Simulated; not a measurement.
# PdSbS2Lu2Cl2O4H4, r2SCAN: a self-consistent calculation at fixed positions

Program: an electronic-structure code (development build), plane waves with its own PAW datasets. The cell is a stack of two films. It was generated, and needn't be a real material.

## Input

Lengths are in Å, energies in eV and positions fractional. Keys for the starting density, mixing and convergence are left out.

```yaml
crystal:
  lattice:
    - [3.627615, 0.006025, -0.009793]
    - [0.011752, 7.111837, 0.008227]
    - [-0.025223, 0.01086, 9.365881]
  atoms:
    - { symbol: Pd, position: [0.351934, 0.040616, 0.170397] }
    - { symbol: Sb, position: [0.359965, 0.601089, 0.268399] }
    - { symbol: S, position: [0.322443, 0.363457, 0.087087] }
    - { symbol: S, position: [0.861489, 0.74727, 0.116045] }
    - { symbol: Lu, position: [0.921955, 0.096376, 0.548815] }
    - { symbol: Lu, position: [0.410972, 0.767837, 0.827046] }
    - { symbol: Cl, position: [0.439798, 0.427129, 0.531429] }
    - { symbol: Cl, position: [0.914405, 0.451454, 0.847519] }
    - { symbol: O, position: [0.42091, 0.942687, 0.453301] }
    - { symbol: O, position: [0.89625, 0.938129, 0.914853] }
    - { symbol: H, position: [0.441662, 0.794125, 0.456535] }
    - { symbol: H, position: [0.926553, 0.081146, 0.902053] }
    - { symbol: O, position: [0.439345, 0.089895, 0.722924] }
    - { symbol: O, position: [0.914791, 0.79972, 0.660642] }
    - { symbol: H, position: [0.413621, 0.209229, 0.761569] }
    - { symbol: H, position: [0.92858, 0.682027, 0.609753] }
kpoints:
  mp_grid: { grid: [5, 3, 2], shift: [0.5, 0.5, 0.5] }
magnetization:
  spin_polarized: false
scf:
  occupations: { method: fermi_dirac }
  lower_state_search: "off"
hamiltonian:
  pseudopotentials: { kind: paw }
  xc: r2scan
basis:
  ecutwfc: 500
```

## Result

- Free energy: -49299.4929 eV per cell, -3081.2183 eV per atom (its zero depends on the PAW datasets)
- Energy extrapolated to zero smearing: -49299.4237 eV per cell
- Valence electrons: 137
- k-points at the start of the run: 15
- Spin: not polarised

Electrons near each atom are the smooth valence density's integral over a sphere (radii in Å: Pd 1.40, Sb 1.40, S 1.32, Lu 1.40, Cl 1.28, O 0.95, H 0.66). The spheres may overlap, only waves up to 11 Å⁻¹ are summed, and the values aren't ionic charges.

| Atom | Electrons |
|---|---|
| Pd 1 | 17.03 |
| Sb 2 | 13.12 |
| S 3 | 5.27 |
| S 4 | 5.34 |
| Lu 5 | 22.69 |
| Lu 6 | 22.67 |
| Cl 7 | 6.26 |
| Cl 8 | 6.26 |
| O 9 | 5.79 |
| O 10 | 5.82 |
| H 11 | 0.86 |
| H 12 | 0.89 |
| O 13 | 5.91 |
| O 14 | 5.89 |
| H 15 | 1.16 |
| H 16 | 1.06 |

Long-wave Fourier components of the smooth valence density, as its integral over the cell times exp(-iG·r), in electrons:

| h k l | d, Å | Re | Im |
|---|---|---|---|
| 0 0 1 | 9.366 | -4.09 | 13.1 |
| 0 1 0 | 7.112 | 29.9 | 16.9 |
| 0 1 1 | 5.670 | -19.7 | 24.8 |
| 0 1 -1 | 5.658 | -0.28 | 9.08 |
| 0 0 2 | 4.683 | -8.83 | -8.47 |
| 0 1 2 | 3.915 | -12.7 | -38.6 |
| 0 1 -2 | 3.907 | 34.7 | -6.32 |
| 1 0 0 | 3.628 | -14.1 | -17.9 |
| 0 2 0 | 3.556 | 9.66 | -15.8 |
| 1 0 -1 | 3.389 | 1.42 | -18.6 |
| 1 0 1 | 3.377 | -27.0 | -2.50 |
| 0 2 1 | 3.327 | -22.2 | -6.05 |
| 0 2 -1 | 3.322 | 1.67 | 37.0 |
| 1 1 0 | 3.236 | 14.7 | -12.8 |

This state isn't known to be the ground state.
